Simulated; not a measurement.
# P2Au2Zr2, PBE: a self-consistent calculation at fixed positions

Program: an electronic-structure code (development build), plane waves with its own PAW datasets. The cell is a known structure type with other elements put in, then strained and with its atoms displaced. It was generated, and needn't be a real material.

## Input

Lengths are in Å, energies in eV and positions fractional. Keys for the starting density, mixing and convergence are left out.

```yaml
crystal:
  lattice:
    - [4.159334, 0.053815, -0.061438]
    - [-2.033062, 3.597267, -0.004416]
    - [-0.113902, -0.075215, 7.564111]
  atoms:
    - { symbol: P, position: [0.441164, 0.669985, 0.793161] }
    - { symbol: P, position: [0.644931, 0.379646, 0.268445] }
    - { symbol: Au, position: [0.337656, 0.651959, 0.218329] }
    - { symbol: Au, position: [0.666567, 0.352908, 0.74326] }
    - { symbol: Zr, position: [0.001635, 0.059504, 0.033864] }
    - { symbol: Zr, position: [0.017932, 0.108969, 0.460663] }
kpoints:
  mp_grid: { grid: [5, 5, 3], shift: [0.5, 0.0, 0.5] }
magnetization:
  spin_polarized: false
scf:
  occupations: { method: fermi_dirac }
  lower_state_search: "off"
hamiltonian:
  pseudopotentials: { kind: paw }
  xc: pbe
basis:
  ecutwfc: 420
```

## Result

- Free energy: -36177.5239 eV per cell, -6029.5873 eV per atom (its zero depends on the PAW datasets)
- Energy extrapolated to zero smearing: -36177.4698 eV per cell
- Valence electrons: 72
- k-points at the start of the run: 38
- Spin: not polarised

Electrons near each atom are the smooth valence density's integral over a sphere (radii in Å: P 1.39, Au 1.40, Zr 1.40). The spheres may overlap, only waves up to 11 Å⁻¹ are summed, and the values aren't ionic charges.

| Atom | Electrons |
|---|---|
| P 1 | 5.39 |
| P 2 | 5.24 |
| Au 3 | 18.45 |
| Au 4 | 18.28 |
| Zr 5 | 10.07 |
| Zr 6 | 9.96 |

Long-wave Fourier components of the smooth valence density, as its integral over the cell times exp(-iG·r), in electrons:

| h k l | d, Å | Re | Im |
|---|---|---|---|
| 0 0 1 | 7.561 | 3.44 | -4.59 |
| 0 0 2 | 3.780 | -18.0 | -4.10 |
| 1 0 0 | 3.646 | -3.45 | 0.40 |
| 0 1 0 | 3.623 | -6.78 | -6.47 |
| 1 -1 0 | 3.567 | 2.14 | 6.30 |
| 1 0 -1 | 3.330 | 18.0 | 1.20 |
| 0 1 -1 | 3.292 | -15.4 | 7.31 |
| 1 -1 -1 | 3.246 | -20.0 | 4.69 |
| 0 1 1 | 3.243 | 15.0 | 2.28 |
| 1 0 1 | 3.239 | -20.3 | -5.72 |
| 1 -1 1 | 3.206 | 19.9 | 0.24 |
| 1 0 -2 | 2.672 | 23.5 | -3.95 |
| 0 1 -2 | 2.641 | 17.7 | -6.30 |
| 1 -1 -2 | 2.615 | 13.3 | 2.84 |

This state isn't known to be the ground state.
